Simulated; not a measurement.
# Cs4P6, PBE: a self-consistent calculation at fixed positions

Program: an electronic-structure code (development build), plane waves with its own PAW datasets. The cell is a known structure type with other elements put in, then strained and with its atoms displaced. It was generated, and needn't be a real material.

## Input

Lengths are in Å, energies in eV and positions fractional. Keys for the starting density, mixing and convergence are left out.

```yaml
crystal:
  lattice:
    - [-4.639245, 0.001294, 4.763762]
    - [4.832485, -0.087447, 4.970535]
    - [0.029293, 7.329873, 4.797208]
  atoms:
    - { symbol: Cs, position: [0.719855, 0.293503, 0.993837] }
    - { symbol: Cs, position: [0.280295, 0.693343, 0.030569] }
    - { symbol: Cs, position: [0.747973, 0.221476, 0.514802] }
    - { symbol: Cs, position: [0.274502, 0.704813, 0.494657] }
    - { symbol: P, position: [0.136937, 0.113095, 0.165383] }
    - { symbol: P, position: [0.2679, 0.303793, 0.833398] }
    - { symbol: P, position: [0.865667, 0.870379, 0.83782] }
    - { symbol: P, position: [0.708281, 0.725743, 0.147765] }
    - { symbol: P, position: [0.861458, 0.849353, 0.298527] }
    - { symbol: P, position: [0.146707, 0.168896, 0.693314] }
kpoints:
  mp_grid: { grid: [3, 3, 3], shift: [0.0, 0.5, 0.0] }
magnetization:
  spin_polarized: false
scf:
  occupations: { method: fermi_dirac }
  lower_state_search: "off"
hamiltonian:
  pseudopotentials: { kind: paw }
  xc: pbe
total_charge: 1
basis:
  ecutwfc: 420
```

## Result

- Free energy: -27226.0336 eV per cell, -2722.6034 eV per atom (its zero depends on the PAW datasets)
- Energy extrapolated to zero smearing: -27225.9529 eV per cell
- Valence electrons: 65
- k-points at the start of the run: 14
- Spin: not polarised

Electrons near each atom are the smooth valence density's integral over a sphere (radii in Å: Cs 1.40, P 1.39). The spheres may overlap, only waves up to 11 Å⁻¹ are summed, and the values aren't ionic charges.

| Atom | Electrons |
|---|---|
| Cs 1 | 6.70 |
| Cs 2 | 6.69 |
| Cs 3 | 6.69 |
| Cs 4 | 6.70 |
| P 5 | 4.36 |
| P 6 | 4.43 |
| P 7 | 4.34 |
| P 8 | 4.39 |
| P 9 | 4.43 |
| P 10 | 4.44 |

Long-wave Fourier components of the smooth valence density, as its integral over the cell times exp(-iG·r), in electrons:

| h k l | d, Å | Re | Im |
|---|---|---|---|
| 0 0 1 | 7.371 | 6.25 | -0.52 |
| 0 1 0 | 6.333 | 3.32 | -0.11 |
| 0 1 1 | 6.209 | 7.49 | -0.03 |
| 1 0 1 | 6.061 | 3.72 | 1.09 |
| 1 0 0 | 6.059 | 5.05 | -0.18 |
| 1 1 1 | 4.863 | -5.03 | -2.75 |
| 1 -1 0 | 4.732 | -0.54 | 4.59 |
| 1 1 0 | 4.093 | 11.5 | 2.18 |
| 0 1 -1 | 4.058 | -9.47 | 1.19 |
| 1 1 2 | 4.027 | 11.6 | -0.17 |
| 1 -1 1 | 4.015 | 3.93 | -1.81 |
| 0 1 2 | 3.960 | -7.44 | -0.18 |
| 1 0 2 | 3.952 | -8.86 | 1.62 |
| 1 0 -1 | 3.951 | -4.25 | 0.08 |

This state isn't known to be the ground state.
